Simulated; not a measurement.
# TbPd2Si2, PBE: a self-consistent calculation at fixed positions

Program: an electronic-structure code (development build), plane waves with its own PAW datasets. The cell is strained, with displaced atoms. It was generated, and needn't be a real material.

## Input

Lengths are in Å, energies in eV and positions fractional. Keys for the starting density, mixing and convergence are left out.

```yaml
crystal:
  lattice:
    - [-0.040702, 3.984908, 0.019565]
    - [3.994045, -0.040702, -0.05147]
    - [2.039378, 1.948267, -4.904486]
  atoms:
    - { symbol: Tb, position: [0.986935, 0.024741, 0.003341] }
    - { symbol: Pd, position: [0.783297, 0.271327, 0.464388] }
    - { symbol: Pd, position: [0.284303, 0.740068, 0.490748] }
    - { symbol: Si, position: [0.402192, 0.380515, 0.227497] }
    - { symbol: Si, position: [0.642933, 0.618185, 0.795026] }
kpoints:
  mp_grid: { grid: [5, 5, 4], shift: [0.5, 0.5, 0.0] }
magnetization:
  spin_polarized: true
scf:
  occupations: { method: fermi_dirac }
hamiltonian:
  pseudopotentials: { kind: paw }
  xc: pbe
basis:
  ecutwfc: 420
```

## Result

- Free energy: -25164.7798 eV per cell, -5032.9560 eV per atom (its zero depends on the PAW datasets)
- Energy extrapolated to zero smearing: -25164.6677 eV per cell
- Valence electrons: 63
- k-points at the start of the run: 51
- Spin: collinear
- Total spin moment of the cell: about 6.0 μB

Electrons near each atom are the smooth valence density's integral over a sphere (radii in Å: Tb 1.40, Pd 1.40, Si 1.40). The spheres may overlap, only waves up to 11 Å⁻¹ are summed, and the values aren't ionic charges. The spin moments are the program's own, from other spheres that don't overlap.

| Atom | Electrons | Spin moment, μB |
|---|---|---|
| Tb 1 | 16.86 | 5.91 |
| Pd 2 | 17.73 | 0.03 |
| Pd 3 | 17.70 | 0.02 |
| Si 4 | 4.31 | 0.00 |
| Si 5 | 3.87 | -0.01 |

Long-wave Fourier components of the smooth valence density, as its integral over the cell times exp(-iG·r), in electrons:

| h k l | d, Å | Re | Im |
|---|---|---|---|
| 0 0 1 | 4.887 | -13.4 | -4.65 |
| 0 1 1 | 3.729 | 10.6 | -2.12 |
| 1 0 0 | 3.702 | 10.6 | 1.51 |
| 1 0 1 | 3.677 | 12.7 | 1.28 |
| 0 1 0 | 3.663 | 7.87 | -1.98 |
| 1 -1 0 | 2.849 | -9.29 | 6.22 |
| 1 1 1 | 2.792 | -9.32 | 0.95 |
| 0 1 2 | 2.557 | 11.5 | -1.68 |
| 1 0 -1 | 2.534 | 8.90 | 1.55 |
| 1 0 2 | 2.511 | 6.83 | 0.06 |
| 0 1 -1 | 2.493 | 13.6 | -1.90 |
| 1 -1 -1 | 2.489 | 28.2 | -3.63 |
| 0 0 2 | 2.444 | 26.9 | 5.03 |
| 1 1 2 | 2.436 | 28.9 | -0.56 |

This state isn't known to be the ground state. An open f shell has many self-consistent states, and a run often ends in a higher one.
